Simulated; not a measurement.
# OAg2, r2SCAN: a self-consistent calculation at fixed positions

Program: an electronic-structure code (development build), plane waves with its own PAW datasets. The cell is a known structure type with other elements put in, at an estimated volume. It was generated, and needn't be a real material.

## Input

Lengths are in Å, energies in eV and positions fractional. Keys for the starting density, mixing and convergence are left out.

```yaml
crystal:
  lattice:
    - [2.93299, 0.0, 0.0]
    - [-1.466495, 2.540047, 0.0]
    - [0.0, 0.0, 5.611787]
  atoms:
    - { symbol: O, position: [0.0, 0.0, 0.0] }
    - { symbol: Ag, position: [0.6667, 0.3333, 0.306] }
    - { symbol: Ag, position: [0.3333, 0.6667, 0.694] }
kpoints:
  mp_grid: { grid: [7, 7, 3], shift: [0.0, 0.0, 0.0] }
magnetization:
  spin_polarized: false
scf:
  occupations: { method: fermi_dirac, width: 0.0247 }
  lower_state_search: "off"
hamiltonian:
  pseudopotentials: { kind: paw }
  xc: r2scan
basis:
  ecutwfc: 500
```

## Result

- Free energy: -15773.6434 eV per cell, -5257.8811 eV per atom (its zero depends on the PAW datasets)
- Energy extrapolated to zero smearing: -15773.6410 eV per cell
- Valence electrons: 44
- k-points at the start of the run: 44
- Spin: not polarised

Electrons near each atom are the smooth valence density's integral over a sphere (radii in Å: O 0.95, Ag 1.40). The spheres may overlap, only waves up to 11 Å⁻¹ are summed, and the values aren't ionic charges.

| Atom | Electrons |
|---|---|
| O 1 | 5.46 |
| Ag 2 | 18.06 |
| Ag 3 | 18.06 |

Long-wave Fourier components of the smooth valence density, as the integral over the cell of the density times exp(-iG·r), in electrons:

| h k l | d, Å | Re | Im |
|---|---|---|---|
| 0 0 1 | 5.612 | -5.95 | 0.00 |
| 0 0 2 | 2.806 | -13.9 | 0.00 |
| 0 1 0 | 2.540 | -7.15 | 0.00 |
| 1 0 0 | 2.540 | -7.15 | 0.00 |
| 1 -1 0 | 2.540 | -7.16 | 0.00 |
| 0 1 1 | 2.314 | -9.27 | 0.00 |
| 0 1 -1 | 2.314 | 23.3 | 0.00 |
| 1 0 1 | 2.314 | 23.3 | 0.00 |
| 1 0 -1 | 2.314 | -9.27 | 0.00 |
| 1 -1 1 | 2.314 | -9.26 | 0.00 |
| 1 -1 -1 | 2.314 | 23.3 | 0.00 |
| 0 1 2 | 1.883 | 17.2 | 0.00 |
| 0 1 -2 | 1.883 | -0.13 | 0.00 |
| 1 0 2 | 1.883 | -0.13 | 0.00 |

This state isn't known to be the ground state.
